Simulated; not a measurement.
# ORb, a composed functional: a self-consistent calculation at fixed positions

Program: an electronic-structure code (development build), plane waves with its own PAW datasets. The cell is a known structure type with other elements put in, at an estimated volume. It was generated, and needn't be a real material.

## Input

Lengths are in Å, energies in eV and positions fractional. Keys for the starting density, mixing and convergence are left out.

```yaml
crystal:
  lattice:
    - [0.0, 2.913191, 2.913191]
    - [2.913191, 0.0, 2.913191]
    - [2.913191, 2.913191, 0.0]
  atoms:
    - { symbol: O, position: [0.5, 0.5, 0.5] }
    - { symbol: Rb, position: [0.0, 0.0, 0.0] }
kpoints:
  mp_grid: { grid: [3, 3, 3], shift: [0, 0, 0] }
magnetization:
  spin_polarized: false
scf:
  occupations: { method: fermi_dirac }
hamiltonian:
  pseudopotentials: { kind: paw }
  xc: { exchange: pbe, correlation: pbe, exx: { coeff: 0.372 } }
basis:
  ecutwfc: 420
```

## Result

The hybrid ran on the mesh above. Its free energy and density were then corrected to a 5×5×5 mesh, by adding the change that a PBE run showed between the two meshes.

- Free energy: -3834.5798 eV per cell, -1917.2899 eV per atom (its zero depends on the PAW datasets)
- Valence electrons: 15
- k-points at the start of the run: 4
- Spin: not polarised

Electrons near each atom are the smooth valence density's integral over a sphere (radii in Å: O 0.95, Rb 1.40). The spheres may overlap, only waves up to 11 Å⁻¹ are summed, and the values aren't ionic charges.

| Atom | Electrons |
|---|---|
| O 1 | 5.35 |
| Rb 2 | 7.47 |

Long-wave Fourier components of the smooth valence density, as the integral over the cell of the density times exp(-iG·r), in electrons:

| h k l | d, Å | Re | Im |
|---|---|---|---|
| 0 1 1 | 2.913 | 8.41 | 0.00 |
| 1 0 1 | 2.913 | 8.41 | 0.00 |
| 1 1 0 | 2.913 | 8.41 | 0.00 |
| 0 1 -1 | 2.060 | 5.01 | 0.00 |
| 1 0 -1 | 2.060 | 5.01 | 0.00 |
| 1 1 2 | 2.060 | 5.01 | 0.00 |
| 1 -1 0 | 2.060 | 5.01 | 0.00 |
| 1 2 1 | 2.060 | 5.01 | 0.00 |
| 2 1 1 | 2.060 | 5.01 | 0.00 |
| 0 1 2 | 1.757 | -1.21 | 0.00 |
| 0 2 1 | 1.757 | -1.21 | 0.00 |
| 1 0 2 | 1.757 | -1.21 | 0.00 |
| 1 1 -1 | 1.757 | -1.21 | 0.00 |
| 1 2 0 | 1.757 | -1.21 | 0.00 |

A later search on this cell and these settings reached a state 327 meV per atom lower, so the state above isn't the ground state.
